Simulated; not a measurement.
# Ti6Pt2, a composed functional: a self-consistent calculation at fixed positions

Program: an electronic-structure code (development build), plane waves with its own PAW datasets. The cell matches entry 1523943 of the Crystallography Open Database, at 0.982 times its volume per atom.

## Input

Lengths are in Å, energies in eV and positions fractional. Keys for the starting density, mixing and convergence are left out.

```yaml
crystal:
  lattice:
    - [4.99972868, 0.0, 0.0]
    - [0.0, 4.99972868, 0.0]
    - [0.0, 0.0, 4.99972868]
  atoms:
    - { symbol: Ti, position: [0.25, 0.0, 0.5] }
    - { symbol: Ti, position: [0.5, 0.75, 0.0] }
    - { symbol: Ti, position: [0.75, 0.0, 0.5] }
    - { symbol: Ti, position: [0.5, 0.25, 0.0] }
    - { symbol: Ti, position: [0.0, 0.5, 0.75] }
    - { symbol: Ti, position: [0.0, 0.5, 0.25] }
    - { symbol: Pt, position: [0.0, 0.0, 0.0] }
    - { symbol: Pt, position: [0.5, 0.5, 0.5] }
kpoints:
  mp_grid: { grid: [4, 4, 4], shift: [0.0, 0.0, 0.0] }
magnetization:
  spin_polarized: false
scf:
  occupations: { method: fermi_dirac, width: 0.1357 }
  lower_state_search: "off"
hamiltonian:
  pseudopotentials: { kind: paw }
  xc: { exchange: slater, correlation: none }
basis:
  ecutwfc: 420
```

## Result

- Free energy: -38458.8901 eV per cell, -4807.3613 eV per atom (its zero depends on the PAW datasets)
- Energy extrapolated to zero smearing: -38458.6136 eV per cell
- Valence electrons: 108
- k-points at the start of the run: 10
- Spin: not polarised

Electrons near each atom are the smooth valence density's integral over a sphere (radii in Å: Ti 1.40, Pt 1.40). The spheres may overlap, only waves up to 11 Å⁻¹ are summed, and the values aren't ionic charges.

| Atom | Electrons |
|---|---|
| Ti 1 | 11.14 |
| Ti 2 | 11.14 |
| Ti 3 | 11.14 |
| Ti 4 | 11.14 |
| Ti 5 | 11.14 |
| Ti 6 | 11.14 |
| Pt 7 | 17.16 |
| Pt 8 | 17.16 |

Long-wave Fourier components of the smooth valence density, as its integral over the cell times exp(-iG·r), in electrons:

| h k l | d, Å | Re | Im |
|---|---|---|---|
| 0 1 1 | 3.535 | 8.23 | 0.00 |
| 0 1 -1 | 3.535 | 8.23 | 0.00 |
| 1 0 1 | 3.535 | 8.23 | 0.00 |
| 1 0 -1 | 3.535 | 8.23 | 0.00 |
| 1 1 0 | 3.535 | 8.23 | 0.00 |
| 1 -1 0 | 3.535 | 8.23 | 0.00 |
| 0 0 2 | 2.500 | 30.2 | 0.00 |
| 0 2 0 | 2.500 | 30.2 | 0.00 |
| 2 0 0 | 2.500 | 30.2 | 0.00 |
| 0 1 2 | 2.236 | 21.9 | 0.00 |
| 0 1 -2 | 2.236 | 21.9 | 0.00 |
| 0 2 1 | 2.236 | -21.9 | 0.00 |
| 0 2 -1 | 2.236 | -21.9 | 0.00 |
| 1 0 2 | 2.236 | -21.9 | 0.00 |

This state isn't known to be the ground state.
